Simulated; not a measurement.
# NbNi3, RPBE: a self-consistent calculation at fixed positions

Program: an electronic-structure code (development build), plane waves with its own PAW datasets. The cell is a known structure type with other elements put in, at an estimated volume. It was generated, and needn't be a real material.

## Input

Lengths are in Å, energies in eV and positions fractional. Keys for the starting density, mixing and convergence are left out.

```yaml
crystal:
  lattice:
    - [3.62671736, 0.0, 0.0]
    - [0.0, 3.62671736, 0.0]
    - [0.0, 0.0, 3.62671736]
  atoms:
    - { symbol: Nb, position: [0.0, 0.0, 0.0], spin: 1, spin_axis: [0.0877, -0.99163, -0.09472] }
    - { symbol: Ni, position: [0.0, 0.5, 0.5], spin: 2, spin_axis: [0.1736, 0.48112, -0.85929] }
    - { symbol: Ni, position: [0.5, 0.0, 0.5], spin: 2, spin_axis: [-0.4843, -0.79777, -0.3592] }
    - { symbol: Ni, position: [0.5, 0.5, 0.0], spin: 2, spin_axis: [-0.77254, 0.63053, -0.07492] }
kpoints:
  mp_grid: { grid: [5, 5, 5], shift: [0.0, 0.0, 0.0] }
magnetization:
  noncollinear: true
  spin_orbit: false
scf:
  occupations: { method: fermi_dirac }
hamiltonian:
  pseudopotentials: { kind: paw }
  xc: rpbe
basis:
  ecutwfc: 420
```

## Result

- Free energy: -22093.9026 eV per cell, -5523.4757 eV per atom (its zero depends on the PAW datasets)
- Energy extrapolated to zero smearing: -22093.8035 eV per cell
- Valence electrons: 67
- k-points at the start of the run: 27
- Spin: spinor wavefunctions, with every site's spin moment under 0.01 μB

Electrons near each atom are the smooth valence density's integral over a sphere (radii in Å: Nb 1.40, Ni 1.38). The spheres may overlap, only waves up to 11 Å⁻¹ are summed, and the values aren't ionic charges.

| Atom | Electrons |
|---|---|
| Nb 1 | 11.80 |
| Ni 2 | 18.11 |
| Ni 3 | 18.11 |
| Ni 4 | 18.11 |

Long-wave Fourier components of the smooth valence density, as the integral over the cell of the density times exp(-iG·r), in electrons:

| h k l | d, Å | Re | Im |
|---|---|---|---|
| 0 0 1 | 3.627 | -6.60 | 0.00 |
| 0 1 0 | 3.627 | -6.60 | 0.00 |
| 1 0 0 | 3.627 | -6.60 | 0.00 |
| 0 1 1 | 2.564 | -6.93 | 0.00 |
| 0 1 -1 | 2.564 | -6.93 | 0.00 |
| 1 0 1 | 2.564 | -6.93 | 0.00 |
| 1 0 -1 | 2.564 | -6.93 | 0.00 |
| 1 1 0 | 2.564 | -6.93 | 0.00 |
| 1 -1 0 | 2.564 | -6.93 | 0.00 |
| 1 1 1 | 2.094 | 36.5 | 0.00 |
| 1 1 -1 | 2.094 | 36.5 | 0.00 |
| 1 -1 1 | 2.094 | 36.5 | 0.00 |
| 1 -1 -1 | 2.094 | 36.5 | 0.00 |
| 0 0 2 | 1.813 | 31.7 | 0.00 |

This state isn't known to be the ground state.
